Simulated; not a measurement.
# CuF6Rb2, r2SCAN: a self-consistent calculation at fixed positions

Program: an electronic-structure code (development build), plane waves with its own PAW datasets. The cell is a known structure type with other elements put in, at an estimated volume. It was generated, and needn't be a real material.

## Input

Lengths are in Å, energies in eV and positions fractional. Keys for the starting density, mixing and convergence are left out.

```yaml
crystal:
  lattice:
    - [0.0, 4.27406568, 4.27406568]
    - [4.27406568, 0.0, 4.27406568]
    - [4.27406568, 4.27406568, 0.0]
  atoms:
    - { symbol: Cu, position: [0.0, 0.0, 0.0] }
    - { symbol: F, position: [0.79, 0.21, 0.21] }
    - { symbol: F, position: [0.21, 0.79, 0.21] }
    - { symbol: F, position: [0.21, 0.79, 0.79] }
    - { symbol: F, position: [0.79, 0.21, 0.79] }
    - { symbol: F, position: [0.21, 0.21, 0.79] }
    - { symbol: F, position: [0.79, 0.79, 0.21] }
    - { symbol: Rb, position: [0.25, 0.25, 0.25] }
    - { symbol: Rb, position: [0.75, 0.75, 0.75] }
kpoints:
  mp_grid: { grid: [4, 4, 4], shift: [0.0, 0.0, 0.0] }
magnetization:
  spin_polarized: false
scf:
  occupations: { method: methfessel_paxton, width: 0.0649 }
  lower_state_search: "off"
hamiltonian:
  pseudopotentials: { kind: paw }
  xc: r2scan
basis:
  ecutwfc: 500
```

## Result

- Free energy: -18047.8697 eV per cell, -2005.3189 eV per atom (its zero depends on the PAW datasets)
- Energy extrapolated to zero smearing: -18047.8705 eV per cell
- Valence electrons: 79
- k-points at the start of the run: 8
- Spin: not polarised

Electrons near each atom are the smooth valence density's integral over a sphere (radii in Å: Cu 1.40, F 0.96, Rb 1.40). The spheres may overlap, only waves up to 11 Å⁻¹ are summed, and the values aren't ionic charges.

| Atom | Electrons |
|---|---|
| Cu 1 | 20.83 |
| F 2 | 6.69 |
| F 3 | 6.69 |
| F 4 | 6.69 |
| F 5 | 6.69 |
| F 6 | 6.69 |
| F 7 | 6.69 |
| Rb 8 | 7.48 |
| Rb 9 | 7.48 |

Long-wave Fourier components of the smooth valence density, as its integral over the cell times exp(-iG·r), in electrons:

| h k l | d, Å | Re | Im |
|---|---|---|---|
| 0 0 1 | 4.935 | 26.2 | 0.00 |
| 0 1 0 | 4.935 | 26.2 | 0.00 |
| 1 0 0 | 4.935 | 26.2 | 0.00 |
| 1 1 1 | 4.935 | 26.2 | 0.00 |
| 0 1 1 | 4.274 | 18.3 | 0.00 |
| 1 0 1 | 4.274 | 18.3 | 0.00 |
| 1 1 0 | 4.274 | 18.3 | 0.00 |
| 0 1 -1 | 3.022 | 14.3 | 0.00 |
| 1 0 -1 | 3.022 | 14.3 | 0.00 |
| 1 1 2 | 3.022 | 14.3 | 0.00 |
| 1 2 1 | 3.022 | 14.3 | 0.00 |
| 1 -1 0 | 3.022 | 14.3 | 0.00 |
| 2 1 1 | 3.022 | 14.3 | 0.00 |
| 1 1 -1 | 2.577 | 11.3 | 0.00 |

This state isn't known to be the ground state.
